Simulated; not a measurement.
# Au3Ni, PBE: a self-consistent calculation at fixed positions

Program: an electronic-structure code (development build), plane waves with its own PAW datasets. The cell is a known structure type with other elements put in, then strained and with its atoms displaced. It was generated, and needn't be a real material.

## Input

Lengths are in Å, energies in eV and positions fractional. Keys for the starting density, mixing and convergence are left out.

```yaml
crystal:
  lattice:
    - [3.801625, -0.004958, 0.006979]
    - [-0.004958, 3.806477, -0.002621]
    - [0.006979, -0.002621, 3.78928]
  atoms:
    - { symbol: Au, position: [0.021312, 0.509135, 0.500606] }
    - { symbol: Au, position: [0.508964, 0.006281, 0.496834] }
    - { symbol: Au, position: [0.471168, 0.491526, 0.971692] }
    - { symbol: Ni, position: [0.998607, 0.971001, 0.948] }
kpoints:
  mp_grid: { grid: [5, 5, 5], shift: [0.5, 0.0, 0.5] }
magnetization:
  spin_polarized: false
scf:
  occupations: { method: fermi_dirac }
  lower_state_search: "off"
hamiltonian:
  pseudopotentials: { kind: paw }
  xc: pbe
basis:
  ecutwfc: 420
```

## Result

- Free energy: -45285.6928 eV per cell, -11321.4232 eV per atom (its zero depends on the PAW datasets)
- Energy extrapolated to zero smearing: -45285.6503 eV per cell
- Valence electrons: 75
- k-points at the start of the run: 63
- Spin: not polarised

Electrons near each atom are the smooth valence density's integral over a sphere (radii in Å: Au 1.40, Ni 1.38). The spheres may overlap, only waves up to 11 Å⁻¹ are summed, and the values aren't ionic charges.

| Atom | Electrons |
|---|---|
| Au 1 | 18.32 |
| Au 2 | 18.28 |
| Au 3 | 18.33 |
| Ni 4 | 17.92 |

Long-wave Fourier components of the smooth valence density, as its integral over the cell times exp(-iG·r), in electrons:

| h k l | d, Å | Re | Im |
|---|---|---|---|
| 0 1 0 | 3.807 | 0.92 | 2.23 |
| 1 0 0 | 3.802 | 1.25 | -3.44 |
| 0 0 1 | 3.789 | 0.13 | 7.05 |
| 1 -1 0 | 2.693 | 2.10 | 0.10 |
| 1 0 1 | 2.689 | 2.40 | 1.61 |
| 0 1 -1 | 2.687 | 2.30 | -0.49 |
| 1 1 0 | 2.686 | 2.07 | 7.91 |
| 0 1 1 | 2.684 | 0.98 | 3.44 |
| 1 0 -1 | 2.679 | 1.78 | -3.51 |
| 1 -1 1 | 2.199 | 35.3 | 3.56 |
| 1 1 1 | 2.193 | 33.4 | 6.66 |
| 1 -1 -1 | 2.192 | 34.3 | -6.71 |
| 1 1 -1 | 2.190 | 35.3 | -3.52 |
| 0 2 0 | 1.903 | 28.7 | 3.04 |

This state isn't known to be the ground state.
